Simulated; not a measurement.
# Al2Si2Cr2, PBEsol: a self-consistent calculation at fixed positions

Program: an electronic-structure code (development build), plane waves with its own PAW datasets. The cell is a known structure type with other elements put in, at an estimated volume. It was generated, and needn't be a real material.

## Input

Lengths are in Å, energies in eV and positions fractional. Keys for the starting density, mixing and convergence are left out.

```yaml
crystal:
  lattice:
    - [3.89143, 0.0, 0.0]
    - [0.0, 3.89143, 0.0]
    - [0.0, 0.0, 6.944343]
  atoms:
    - { symbol: Al, position: [0.75, 0.25, 0.0] }
    - { symbol: Al, position: [0.25, 0.75, 0.0] }
    - { symbol: Si, position: [0.25, 0.25, 0.223] }
    - { symbol: Si, position: [0.75, 0.75, 0.777] }
    - { symbol: Cr, position: [0.25, 0.25, 0.622] }
    - { symbol: Cr, position: [0.75, 0.75, 0.378] }
kpoints:
  mp_grid: { grid: [5, 5, 3], shift: [0.0, 0.0, 0.5] }
magnetization:
  spin_polarized: false
scf:
  occupations: { method: fermi_dirac, width: 0.0113 }
  lower_state_search: "off"
hamiltonian:
  pseudopotentials: { kind: paw }
  xc: pbesol
basis:
  ecutwfc: 420
```

## Result

- Free energy: -8984.9926 eV per cell, -1497.4988 eV per atom (its zero depends on the PAW datasets)
- Energy extrapolated to zero smearing: -8984.9895 eV per cell
- Valence electrons: 42
- k-points at the start of the run: 12
- Spin: not polarised

Electrons near each atom are the smooth valence density's integral over a sphere (radii in Å: Al 1.40, Si 1.40, Cr 1.40). The spheres may overlap, only waves up to 11 Å⁻¹ are summed, and the values aren't ionic charges.

| Atom | Electrons |
|---|---|
| Al 1 | 2.38 |
| Al 2 | 2.38 |
| Si 3 | 3.43 |
| Si 4 | 3.43 |
| Cr 5 | 12.80 |
| Cr 6 | 12.80 |

Long-wave Fourier components of the smooth valence density, as its integral over the cell times exp(-iG·r), in electrons:

| h k l | d, Å | Re | Im |
|---|---|---|---|
| 0 0 1 | 6.944 | -13.0 | 0.00 |
| 0 0 2 | 3.472 | -0.28 | 0.00 |
| 0 1 1 | 3.395 | 11.0 | 0.00 |
| 0 1 -1 | 3.395 | -11.0 | 0.00 |
| 1 0 1 | 3.395 | 11.0 | 0.00 |
| 1 0 -1 | 3.395 | -11.0 | 0.00 |
| 1 1 0 | 2.752 | -18.5 | 0.00 |
| 1 -1 0 | 2.752 | 18.5 | 0.00 |
| 0 1 2 | 2.591 | -17.2 | 0.00 |
| 0 1 -2 | 2.591 | 17.2 | 0.00 |
| 1 0 2 | 2.591 | -17.2 | 0.00 |
| 1 0 -2 | 2.591 | 17.2 | 0.00 |
| 1 1 1 | 2.558 | 12.0 | 0.00 |
| 1 1 -1 | 2.558 | 12.0 | 0.00 |

This state isn't known to be the ground state.
